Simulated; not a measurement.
# As2Mn2Zn, LDA: a self-consistent calculation at fixed positions

Program: an electronic-structure code (development build), plane waves with its own PAW datasets. The cell is a crystal's, with a point defect. It was generated, and needn't be a real material.

## Input

Lengths are in Å, energies in eV and positions fractional. Keys for the starting density, mixing and convergence are left out.

```yaml
crystal:
  lattice:
    - [4.088743, -0.028463, -0.016673]
    - [-2.069021, 3.494465, 0.048152]
    - [-0.026733, 0.073712, 6.600747]
  atoms:
    - { symbol: As, position: [0.319879, 0.668486, 0.369959] }
    - { symbol: Mn, position: [0.627855, 0.314323, 0.641147] }
    - { symbol: Mn, position: [0.339578, 0.654842, 0.773334] }
    - { symbol: As, position: [0.694879, 0.360064, 0.223034] }
    - { symbol: Zn, position: [0.015129, 0.000369, 0.004871] }
kpoints:
  mp_grid: { grid: [5, 5, 3], shift: [0.5, 0.5, 0.5] }
magnetization:
  spin_polarized: false
scf:
  occupations: { method: methfessel_paxton, width: 0.1114 }
  lower_state_search: "off"
hamiltonian:
  pseudopotentials: { kind: paw }
  xc: lda
basis:
  ecutwfc: 420
```

## Result

- Free energy: -20471.2049 eV per cell, -4094.2410 eV per atom (its zero depends on the PAW datasets)
- Energy extrapolated to zero smearing: -20471.2046 eV per cell
- Valence electrons: 72
- k-points at the start of the run: 38
- Spin: not polarised

Electrons near each atom are the smooth valence density's integral over a sphere (radii in Å: As 1.40, Mn 1.40, Zn 1.40). The spheres may overlap, only waves up to 11 Å⁻¹ are summed, and the values aren't ionic charges.

| Atom | Electrons |
|---|---|
| As 1 | 14.04 |
| Mn 2 | 14.28 |
| Mn 3 | 14.34 |
| As 4 | 14.10 |
| Zn 5 | 11.12 |

Long-wave Fourier components of the smooth valence density, as its integral over the cell times exp(-iG·r), in electrons:

| h k l | d, Å | Re | Im |
|---|---|---|---|
| 0 0 1 | 6.599 | -2.71 | 0.71 |
| 1 -1 0 | 3.547 | -11.8 | -1.42 |
| 1 0 0 | 3.504 | -13.2 | -1.88 |
| 0 1 0 | 3.479 | -14.0 | 0.02 |
| 0 0 2 | 3.300 | -14.7 | -1.15 |
| 1 -1 -1 | 3.148 | 18.5 | -2.33 |
| 0 1 1 | 3.107 | 10.3 | 0.66 |
| 1 0 1 | 3.100 | 20.4 | -3.85 |
| 1 -1 1 | 3.100 | 9.00 | 1.40 |
| 1 0 -1 | 3.089 | 9.04 | 5.99 |
| 0 1 -1 | 3.050 | 14.8 | -0.81 |
| 1 -1 -2 | 2.438 | 35.7 | 1.22 |
| 0 1 2 | 2.422 | -1.37 | -0.53 |
| 1 0 2 | 2.408 | 34.7 | -0.24 |

This state isn't known to be the ground state.
